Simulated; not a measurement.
# AuGdGe, a composed functional: a self-consistent calculation at fixed positions

Program: an electronic-structure code (development build), plane waves with its own PAW datasets. The cell is a known structure type with other elements put in, then strained and with its atoms displaced. It was generated, and needn't be a real material.

## Input

Lengths are in Å, energies in eV and positions fractional. Keys for the starting density, mixing and convergence are left out.

```yaml
crystal:
  lattice:
    - [-0.035663, 3.309701, 3.167214]
    - [3.233172, 0.012826, 3.118725]
    - [3.36645, 3.39449, -0.120453]
  atoms:
    - { symbol: Au, position: [0.241883, 0.25664, 0.266358] }
    - { symbol: Gd, position: [0.498567, 0.502407, 0.508639] }
    - { symbol: Ge, position: [0.005453, 0.993258, 0.993603] }
kpoints:
  mp_grid: { grid: [5, 5, 5], shift: [0.0, 0.0, 0.5] }
magnetization:
  spin_polarized: false
scf:
  occupations: { method: gaussian, width: 0.053 }
  lower_state_search: standard
hamiltonian:
  pseudopotentials: { kind: paw }
  xc: { exchange: r2scan, correlation: pbesol }
basis:
  ecutwfc: 500
```

## Result

- Free energy: -26837.1998 eV per cell, -8945.7333 eV per atom (its zero depends on the PAW datasets)
- Energy extrapolated to zero smearing: -26837.1962 eV per cell
- Valence electrons: 51
- k-points at the start of the run: 63
- Spin: not polarised

Electrons near each atom are the smooth valence density's integral over a sphere (radii in Å: Au 1.40, Gd 1.40, Ge 1.40). The spheres may overlap, only waves up to 11 Å⁻¹ are summed, and the values aren't ionic charges.

| Atom | Electrons |
|---|---|
| Au 1 | 18.03 |
| Gd 2 | 15.90 |
| Ge 3 | 12.85 |

Long-wave Fourier components of the smooth valence density, as its integral over the cell times exp(-iG·r), in electrons:

| h k l | d, Å | Re | Im |
|---|---|---|---|
| 0 0 1 | 3.926 | -3.11 | -13.0 |
| 1 0 0 | 3.796 | -0.85 | -14.4 |
| 1 1 1 | 3.736 | -0.20 | 15.0 |
| 0 1 0 | 3.720 | -2.08 | -13.1 |
| 1 0 1 | 3.344 | 8.94 | 0.23 |
| 0 1 1 | 3.313 | 8.96 | 1.90 |
| 1 1 0 | 3.200 | 8.72 | -0.11 |
| 1 1 2 | 2.388 | 25.6 | -2.04 |
| 1 0 -1 | 2.363 | 25.4 | 1.32 |
| 0 1 -1 | 2.336 | 25.2 | 0.90 |
| 1 -1 0 | 2.321 | 25.0 | 0.39 |
| 2 1 1 | 2.288 | 24.7 | -0.67 |
| 1 2 1 | 2.245 | 24.0 | -1.01 |
| 1 0 2 | 2.045 | 1.65 | 8.17 |

This state isn't known to be the ground state.
